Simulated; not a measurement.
# Mn4Ni4Si4, RPBE: a self-consistent calculation at fixed positions

Program: an electronic-structure code (development build), plane waves with its own PAW datasets. The cell is a known structure type with other elements put in, at an estimated volume. It was generated, and needn't be a real material.

## Input

Lengths are in Å, energies in eV and positions fractional. Keys for the starting density, mixing and convergence are left out.

```yaml
crystal:
  lattice:
    - [5.774038, 0.0, 0.0]
    - [0.0, 3.66248, 0.0]
    - [0.0, 0.0, 6.800048]
  atoms:
    - { symbol: Mn, position: [0.0068, 0.25, 0.1806] }
    - { symbol: Mn, position: [0.4932, 0.75, 0.6806] }
    - { symbol: Mn, position: [0.5068, 0.25, 0.3194] }
    - { symbol: Mn, position: [0.9932, 0.75, 0.8194] }
    - { symbol: Ni, position: [0.1372, 0.25, 0.5526] }
    - { symbol: Ni, position: [0.3628, 0.75, 0.0526] }
    - { symbol: Ni, position: [0.6372, 0.25, 0.9474] }
    - { symbol: Ni, position: [0.8628, 0.75, 0.4474] }
    - { symbol: Si, position: [0.7493, 0.25, 0.6181] }
    - { symbol: Si, position: [0.7507, 0.75, 0.1181] }
    - { symbol: Si, position: [0.2493, 0.25, 0.8819] }
    - { symbol: Si, position: [0.2507, 0.75, 0.3819] }
kpoints:
  mp_grid: { grid: [3, 5, 3], shift: [0.0, 0.0, 0.5] }
magnetization:
  spin_polarized: false
scf:
  occupations: { method: gaussian, width: 0.0865 }
  lower_state_search: "off"
hamiltonian:
  pseudopotentials: { kind: paw }
  xc: rpbe
basis:
  ecutwfc: 420
```

## Result

- Free energy: -41551.3718 eV per cell, -3462.6143 eV per atom (its zero depends on the PAW datasets)
- Energy extrapolated to zero smearing: -41551.3426 eV per cell
- Valence electrons: 148
- k-points at the start of the run: 12
- Spin: not polarised

Electrons near each atom are the smooth valence density's integral over a sphere (radii in Å: Mn 1.40, Ni 1.38, Si 1.40). The spheres may overlap, only waves up to 11 Å⁻¹ are summed, and the values aren't ionic charges.

| Atom | Electrons |
|---|---|
| Mn 1 | 14.67 |
| Mn 2 | 14.67 |
| Mn 3 | 14.67 |
| Mn 4 | 14.67 |
| Ni 5 | 18.24 |
| Ni 6 | 18.24 |
| Ni 7 | 18.24 |
| Ni 8 | 18.24 |
| Si 9 | 4.02 |
| Si 10 | 4.02 |
| Si 11 | 4.02 |
| Si 12 | 4.02 |

Long-wave Fourier components of the smooth valence density, as its integral over the cell times exp(-iG·r), in electrons:

| h k l | d, Å | Re | Im |
|---|---|---|---|
| 1 0 1 | 4.401 | -17.4 | 0.00 |
| 1 0 -1 | 4.401 | -17.4 | 0.00 |
| 0 0 2 | 3.400 | 17.3 | 0.00 |
| 0 1 1 | 3.224 | -17.6 | 0.00 |
| 0 1 -1 | 3.224 | 17.6 | 0.00 |
| 1 0 2 | 2.930 | -22.4 | 0.00 |
| 1 0 -2 | 2.930 | 22.4 | 0.00 |
| 2 0 0 | 2.887 | 28.5 | 0.00 |
| 1 1 1 | 2.815 | 34.5 | 0.00 |
| 1 1 -1 | 2.815 | 34.5 | 0.00 |
| 1 -1 1 | 2.815 | -34.5 | 0.00 |
| 1 -1 -1 | 2.815 | -34.5 | 0.00 |
| 2 0 1 | 2.657 | 13.6 | 0.00 |
| 2 0 -1 | 2.657 | -13.6 | 0.00 |

This state isn't known to be the ground state.
